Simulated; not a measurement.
# EuS, r2SCAN: a self-consistent calculation at fixed positions

Program: an electronic-structure code (development build), plane waves with its own PAW datasets. The cell is a known structure type with other elements put in, at an estimated volume. It was generated, and needn't be a real material.

## Input

Lengths are in Å, energies in eV and positions fractional. Keys for the starting density, mixing and convergence are left out.

```yaml
crystal:
  lattice:
    - [0.0, 3.00175, 3.00175]
    - [3.00175, 0.0, 3.00175]
    - [3.00175, 3.00175, 0.0]
  atoms:
    - { symbol: Eu, position: [0.0, 0.0, 0.0] }
    - { symbol: S, position: [0.5, 0.5, 0.5] }
kpoints:
  mp_grid: { grid: [5, 5, 5], shift: [0.0, 0.0, 0.0] }
magnetization:
  spin_polarized: false
scf:
  occupations: { method: cold, width: 0.0298 }
hamiltonian:
  pseudopotentials: { kind: paw }
  xc: r2scan
basis:
  ecutwfc: 500
```

## Result

- Free energy: -9683.1724 eV per cell, -4841.5862 eV per atom (its zero depends on the PAW datasets)
- Energy extrapolated to zero smearing: -9683.1720 eV per cell
- Valence electrons: 23
- k-points at the start of the run: 63 (the crystal's symmetry wasn't imposed)
- Spin: not polarised

Electrons near each atom are the smooth valence density's integral over a sphere (radii in Å: Eu 1.40, S 1.32). The spheres may overlap, only waves up to 11 Å⁻¹ are summed, and the values aren't ionic charges.

| Atom | Electrons |
|---|---|
| Eu 1 | 14.70 |
| S 2 | 5.36 |

Long-wave Fourier components of the smooth valence density, as its integral over the cell times exp(-iG·r), in electrons:

| h k l | d, Å | Re | Im |
|---|---|---|---|
| 0 0 1 | 3.466 | 7.50 | 0.00 |
| 0 1 0 | 3.466 | 7.50 | 0.00 |
| 1 0 0 | 3.466 | 7.50 | 0.00 |
| 1 1 1 | 3.466 | 7.50 | 0.00 |
| 0 1 1 | 3.002 | 12.4 | 0.00 |
| 1 0 1 | 3.002 | 12.4 | 0.00 |
| 1 1 0 | 3.002 | 12.4 | 0.00 |
| 0 1 -1 | 2.123 | 7.56 | 0.00 |
| 1 0 -1 | 2.123 | 7.54 | 0.00 |
| 1 1 2 | 2.123 | 7.56 | 0.00 |
| 1 2 1 | 2.123 | 7.55 | 0.00 |
| 1 -1 0 | 2.123 | 7.54 | 0.00 |
| 2 1 1 | 2.123 | 7.54 | 0.00 |
| 0 2 1 | 1.810 | 4.68 | 0.00 |

This state isn't known to be the ground state.
